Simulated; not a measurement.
# B6K2H6, r2SCAN: a self-consistent calculation at fixed positions

Program: an electronic-structure code (development build), plane waves with its own PAW datasets. The cell is a known structure type with other elements put in, at an estimated volume, with no exact symmetry. It was generated, and needn't be a real material.

## Input

Lengths are in Å, energies in eV and positions fractional. Keys for the starting density, mixing and convergence are left out.

```yaml
crystal:
  lattice:
    - [0.09369442, 4.34063898, 4.35854006]
    - [4.38619259, 0.06753499, 4.3846995]
    - [4.42496995, 4.40557578, 0.02875762]
  atoms:
    - { symbol: B, position: [0.856418, 0.123508, 0.155245] }
    - { symbol: B, position: [0.168543, 0.84421, 0.129238] }
    - { symbol: B, position: [0.122274, 0.880881, 0.838201] }
    - { symbol: B, position: [0.86963, 0.117137, 0.863547] }
    - { symbol: B, position: [0.162711, 0.121558, 0.869717] }
    - { symbol: B, position: [0.870573, 0.843455, 0.148211] }
    - { symbol: K, position: [0.250672, 0.241374, 0.253864] }
    - { symbol: K, position: [0.741933, 0.748509, 0.744377] }
    - { symbol: H, position: [0.74267, 0.27115, 0.251956] }
    - { symbol: H, position: [0.261375, 0.73411, 0.254673] }
    - { symbol: H, position: [0.277688, 0.746912, 0.747584] }
    - { symbol: H, position: [0.745116, 0.24092, 0.756042] }
    - { symbol: H, position: [0.260795, 0.264904, 0.730858] }
    - { symbol: H, position: [0.727756, 0.733678, 0.266609] }
kpoints:
  mp_grid: { grid: [4, 4, 4], shift: [0.0, 0.0, 0.0] }
magnetization:
  spin_polarized: false
scf:
  occupations: { method: fermi_dirac }
  lower_state_search: "off"
hamiltonian:
  pseudopotentials: { kind: paw }
  xc: r2scan
basis:
  ecutwfc: 500
```

## Result

- Free energy: -4120.9949 eV per cell, -294.3568 eV per atom (its zero depends on the PAW datasets)
- Energy extrapolated to zero smearing: -4120.9949 eV per cell
- Valence electrons: 42
- k-points at the start of the run: 36
- Spin: not polarised

Electrons near each atom are the smooth valence density's integral over a sphere (radii in Å: B 1.15, K 1.40, H 0.66). The spheres may overlap, only waves up to 11 Å⁻¹ are summed, and the values aren't ionic charges.

| Atom | Electrons |
|---|---|
| B 1 | 3.61 |
| B 2 | 3.81 |
| B 3 | 3.99 |
| B 4 | 4.01 |
| B 5 | 3.69 |
| B 6 | 3.70 |
| K 7 | 7.83 |
| K 8 | 7.83 |
| H 9 | 0.89 |
| H 10 | 1.01 |
| H 11 | 0.95 |
| H 12 | 0.96 |
| H 13 | 0.90 |
| H 14 | 0.86 |

Long-wave Fourier components of the smooth valence density, as its integral over the cell times exp(-iG·r), in electrons:

| h k l | d, Å | Re | Im |
|---|---|---|---|
| 1 1 1 | 5.098 | 8.90 | 0.15 |
| 0 0 1 | 5.053 | 8.07 | -0.03 |
| 0 1 0 | 4.993 | 9.35 | 0.66 |
| 1 0 0 | 4.954 | 7.79 | -0.42 |
| 1 1 0 | 4.357 | -3.66 | -0.68 |
| 0 1 1 | 4.357 | -3.58 | 0.55 |
| 1 0 1 | 4.338 | -3.74 | -0.54 |
| 1 1 2 | 3.122 | 10.3 | 0.48 |
| 1 2 1 | 3.100 | 10.9 | 1.70 |
| 2 1 1 | 3.075 | 10.1 | 1.18 |
| 0 1 -1 | 3.074 | 10.8 | -0.27 |
| 1 0 -1 | 3.062 | 10.4 | -0.23 |
| 1 -1 0 | 3.028 | 10.7 | -0.38 |
| 1 2 2 | 2.658 | 0.32 | -0.02 |

This state isn't known to be the ground state.
